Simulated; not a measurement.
# Al2B2O6, r2SCAN: a self-consistent calculation at fixed positions

Program: an electronic-structure code (development build), plane waves with its own PAW datasets. The cell is a slab in vacuum. It was generated, and needn't be a real material.

## Input

Lengths are in Å, energies in eV and positions fractional. Keys for the starting density, mixing and convergence are left out.

```yaml
crystal:
  lattice:
    - [5.28567, 0.0, 0.0]
    - [1.94763, -4.017961, 0.0]
    - [0.0, 0.0, 15.311786]
  atoms:
    - { symbol: Al, position: [0.820224, 0.687937, 0.213225] }
    - { symbol: Al, position: [0.423517, 0.390753, 0.086681] }
    - { symbol: B, position: [0.731434, 0.716361, 0.019973] }
    - { symbol: B, position: [0.131115, 0.018988, 0.152595] }
    - { symbol: O, position: [0.577257, 0.464516, 0.196386] }
    - { symbol: O, position: [0.754984, 0.394669, 0.025962] }
    - { symbol: O, position: [0.660361, 0.925536, 0.101647] }
    - { symbol: O, position: [0.046841, 0.929403, 0.230403] }
    - { symbol: O, position: [0.124905, 0.327657, 0.148669] }
    - { symbol: O, position: [0.201064, 0.83387, 0.074944] }
kpoints:
  mp_grid: { grid: [4, 5, 1], shift: [0.5, 0.0, 0.0] }
magnetization:
  spin_polarized: false
scf:
  occupations: { method: gaussian, width: 0.1841 }
  lower_state_search: "off"
hamiltonian:
  pseudopotentials: { kind: paw }
  xc: r2scan
basis:
  ecutwfc: 500
```

## Result

- Free energy: -4808.1369 eV per cell, -480.8137 eV per atom (its zero depends on the PAW datasets)
- Energy extrapolated to zero smearing: -4808.1126 eV per cell
- Valence electrons: 48
- k-points at the start of the run: 10
- Spin: not polarised

Electrons near each atom are the smooth valence density's integral over a sphere (radii in Å: Al 1.40, B 1.15, O 0.95). The spheres may overlap, only waves up to 11 Å⁻¹ are summed, and the values aren't ionic charges.

| Atom | Electrons |
|---|---|
| Al 1 | 2.41 |
| Al 2 | 3.15 |
| B 3 | 3.57 |
| B 4 | 5.17 |
| O 5 | 5.62 |
| O 6 | 5.77 |
| O 7 | 5.82 |
| O 8 | 5.84 |
| O 9 | 5.97 |
| O 10 | 5.92 |

Long-wave Fourier components of the smooth valence density, as its integral over the cell times exp(-iG·r), in electrons:

| h k l | d, Å | Re | Im |
|---|---|---|---|
| 0 0 1 | 15.312 | 29.7 | -30.4 |
| 0 0 2 | 7.656 | -0.75 | -28.7 |
| 0 0 3 | 5.104 | -9.34 | -8.63 |
| 1 0 0 | 4.756 | 3.71 | 2.80 |
| 1 0 1 | 4.542 | -0.85 | -0.07 |
| 1 0 -1 | 4.542 | 1.76 | 7.22 |
| 1 1 0 | 4.066 | 8.43 | -5.90 |
| 1 0 2 | 4.040 | -4.50 | 4.07 |
| 1 0 -2 | 4.040 | -2.01 | 6.03 |
| 0 1 0 | 4.018 | 0.52 | 1.78 |
| 1 1 1 | 3.929 | 0.64 | -11.2 |
| 1 1 -1 | 3.929 | 4.58 | 1.31 |
| 0 1 1 | 3.886 | 0.20 | -0.51 |
| 0 1 -1 | 3.886 | -1.43 | 2.84 |

This state isn't known to be the ground state.
